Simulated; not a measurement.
# C4Ba2Y, a composed functional: a self-consistent calculation at fixed positions

Program: an electronic-structure code (development build), plane waves with its own PAW datasets. The cell is a known structure type with other elements put in, then strained and with its atoms displaced. It was generated, and needn't be a real material.

## Input

Lengths are in Å, energies in eV and positions fractional. Keys for the starting density, mixing and convergence are left out.

```yaml
crystal:
  lattice:
    - [-0.011537, 4.375995, -0.040254]
    - [4.391206, -0.011537, 0.001854]
    - [2.186839, 2.24727, -7.178505]
  atoms:
    - { symbol: C, position: [0.131575, 0.155876, 0.66469] }
    - { symbol: C, position: [0.834028, 0.863034, 0.31575] }
    - { symbol: Ba, position: [0.273966, 0.356457, 0.330479] }
    - { symbol: Ba, position: [0.62861, 0.634654, 0.669047] }
    - { symbol: "Y", position: [0.010473, 0.980378, 0.00438] }
    - { symbol: C, position: [0.487029, 0.005866, 0.037408] }
    - { symbol: C, position: [0.029681, 0.51072, 0.99637] }
kpoints:
  mp_grid: { grid: [4, 4, 3], shift: [0.5, 0.5, 0.0] }
magnetization:
  spin_polarized: false
scf:
  occupations: { method: methfessel_paxton, width: 0.0276 }
  lower_state_search: "off"
hamiltonian:
  pseudopotentials: { kind: paw }
  xc: { exchange: rpbe, correlation: pbe }
basis:
  ecutwfc: 420
```

## Result

- Free energy: -16770.3541 eV per cell, -2395.7649 eV per atom (its zero depends on the PAW datasets)
- Energy extrapolated to zero smearing: -16770.3540 eV per cell
- Valence electrons: 47
- k-points at the start of the run: 24
- Spin: not polarised

Electrons near each atom are the smooth valence density's integral over a sphere (radii in Å: C 1.06, Ba 1.40, Y 1.40). The spheres may overlap, only waves up to 11 Å⁻¹ are summed, and the values aren't ionic charges.

| Atom | Electrons |
|---|---|
| C 1 | 3.38 |
| C 2 | 3.40 |
| Ba 3 | 7.50 |
| Ba 4 | 7.45 |
| Y 5 | 9.67 |
| C 6 | 3.39 |
| C 7 | 3.42 |

Long-wave Fourier components of the smooth valence density, as its integral over the cell times exp(-iG·r), in electrons:

| h k l | d, Å | Re | Im |
|---|---|---|---|
| 0 0 1 | 7.158 | 5.57 | -1.26 |
| 1 0 1 | 4.206 | 3.97 | -2.17 |
| 0 1 0 | 4.199 | 3.93 | 0.53 |
| 0 1 1 | 4.197 | 5.84 | -0.06 |
| 1 0 0 | 4.163 | 6.29 | -2.38 |
| 0 0 2 | 3.579 | 3.44 | -1.98 |
| 1 0 2 | 3.255 | 8.46 | 1.11 |
| 0 1 -1 | 3.233 | 8.34 | 2.44 |
| 0 1 2 | 3.230 | 8.18 | -0.88 |
| 1 0 -1 | 3.196 | 8.15 | 0.56 |
| 1 -1 0 | 3.108 | 12.4 | 1.73 |
| 1 1 1 | 3.091 | 12.5 | 4.08 |
| 1 -1 1 | 2.865 | -3.00 | -1.56 |
| 1 1 2 | 2.851 | -5.12 | -0.27 |

This state isn't known to be the ground state.
